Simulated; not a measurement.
# C2Nd, a composed functional: a self-consistent calculation at fixed positions

Program: an electronic-structure code (development build), plane waves with its own PAW datasets. The cell is a known structure type with other elements put in, then strained and with its atoms displaced. It was generated, and needn't be a real material.

## Input

Lengths are in Å, energies in eV and positions fractional. Keys for the starting density, mixing and convergence are left out.

```yaml
crystal:
  lattice:
    - [-0.001138, 3.731555, -0.011044]
    - [3.758669, -0.001138, -0.030869]
    - [1.904809, 1.874526, -3.179036]
  atoms:
    - { symbol: C, position: [0.389766, 0.397458, 0.243124] }
    - { symbol: C, position: [0.597503, 0.637516, 0.798679] }
    - { symbol: Nd, position: [0.021866, 0.974142, 0.969211] }
kpoints:
  mp_grid: { grid: [6, 6, 6], shift: [0.0, 0.5, 0.5] }
magnetization:
  spin_polarized: false
scf:
  occupations: { method: fermi_dirac, width: 0.0235 }
  lower_state_search: "off"
hamiltonian:
  pseudopotentials: { kind: paw }
  xc: { exchange: { rpbe: 0.87, rpw86: 0.13 }, correlation: pbe }
basis:
  ecutwfc: 420
```

## Result

- Free energy: -7850.9506 eV per cell, -2616.9835 eV per atom (its zero depends on the PAW datasets)
- Energy extrapolated to zero smearing: -7850.9339 eV per cell
- Valence electrons: 22
- k-points at the start of the run: 108
- Spin: not polarised

Electrons near each atom are the smooth valence density's integral over a sphere (radii in Å: C 1.06, Nd 1.40). The spheres may overlap, only waves up to 11 Å⁻¹ are summed, and the values aren't ionic charges.

| Atom | Electrons |
|---|---|
| C 1 | 4.04 |
| C 2 | 4.00 |
| Nd 3 | 11.62 |

Long-wave Fourier components of the smooth valence density, as its integral over the cell times exp(-iG·r), in electrons:

| h k l | d, Å | Re | Im |
|---|---|---|---|
| 0 1 1 | 3.253 | 2.77 | 3.53 |
| 1 0 1 | 3.221 | 3.42 | 0.74 |
| 0 1 0 | 3.207 | 3.35 | 1.57 |
| 1 0 0 | 3.204 | 3.02 | -1.14 |
| 0 0 1 | 3.158 | 7.40 | 1.25 |
| 1 -1 0 | 2.649 | 9.31 | -1.00 |
| 1 1 1 | 2.647 | 9.40 | 0.35 |
| 1 1 2 | 2.045 | 3.44 | 1.19 |
| 1 -1 -1 | 2.037 | 3.52 | -1.37 |
| 1 -1 1 | 2.022 | 3.32 | -0.35 |
| 1 1 0 | 2.013 | 3.53 | 0.06 |
| 0 2 1 | 1.879 | 4.17 | 0.57 |
| 2 0 1 | 1.866 | 4.50 | -0.31 |
| 0 1 2 | 1.850 | 2.89 | 0.97 |

This state isn't known to be the ground state.
